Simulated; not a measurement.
# Na3AlBr, r2SCAN: a self-consistent calculation at fixed positions

Program: an electronic-structure code (development build), plane waves with its own PAW datasets. The cell is a known structure type with other elements put in, at an estimated volume. It was generated, and needn't be a real material.

## Input

Lengths are in Å, energies in eV and positions fractional. Keys for the starting density, mixing and convergence are left out.

```yaml
crystal:
  lattice:
    - [4.60818, 0.0, 0.0]
    - [0.0, 4.60818, 0.0]
    - [0.0, 0.0, 4.60818]
  atoms:
    - { symbol: Na, position: [0.5, 0.0, 0.5] }
    - { symbol: Na, position: [0.0, 0.5, 0.5] }
    - { symbol: Na, position: [0.5, 0.5, 0.0] }
    - { symbol: Al, position: [0.5, 0.5, 0.5] }
    - { symbol: Br, position: [0.0, 0.0, 0.0] }
kpoints:
  mp_grid: { grid: [4, 4, 4], shift: [0.5, 0.5, 0.5] }
magnetization:
  spin_polarized: false
scf:
  occupations: { method: methfessel_paxton, width: 0.2707 }
  lower_state_search: "off"
hamiltonian:
  pseudopotentials: { kind: paw }
  xc: r2scan
basis:
  ecutwfc: 500
```

## Result

- Free energy: -7794.4354 eV per cell, -1558.8871 eV per atom (its zero depends on the PAW datasets)
- Energy extrapolated to zero smearing: -7794.4312 eV per cell
- Valence electrons: 37
- k-points at the start of the run: 4
- Spin: not polarised

Electrons near each atom are the smooth valence density's integral over a sphere (radii in Å: Na 1.40, Al 1.40, Br 1.40). The spheres may overlap, only waves up to 11 Å⁻¹ are summed, and the values aren't ionic charges.

| Atom | Electrons |
|---|---|
| Na 1 | 8.66 |
| Na 2 | 8.66 |
| Na 3 | 8.66 |
| Al 4 | 2.41 |
| Br 5 | 6.10 |

Long-wave Fourier components of the smooth valence density, as its integral over the cell times exp(-iG·r), in electrons:

| h k l | d, Å | Re | Im |
|---|---|---|---|
| 0 0 1 | 4.608 | -4.40 | 0.00 |
| 0 1 0 | 4.608 | -4.40 | 0.00 |
| 1 0 0 | 4.608 | -4.40 | 0.00 |
| 0 1 1 | 3.259 | -2.72 | 0.00 |
| 0 1 -1 | 3.259 | -2.72 | 0.00 |
| 1 0 1 | 3.259 | -2.72 | 0.00 |
| 1 0 -1 | 3.259 | -2.72 | 0.00 |
| 1 1 0 | 3.259 | -2.72 | 0.00 |
| 1 -1 0 | 3.259 | -2.72 | 0.00 |
| 1 1 1 | 2.660 | 20.8 | 0.00 |
| 1 1 -1 | 2.660 | 20.8 | 0.00 |
| 1 -1 1 | 2.660 | 20.8 | 0.00 |
| 1 -1 -1 | 2.660 | 20.8 | 0.00 |
| 0 0 2 | 2.304 | 18.9 | 0.00 |

This state isn't known to be the ground state.
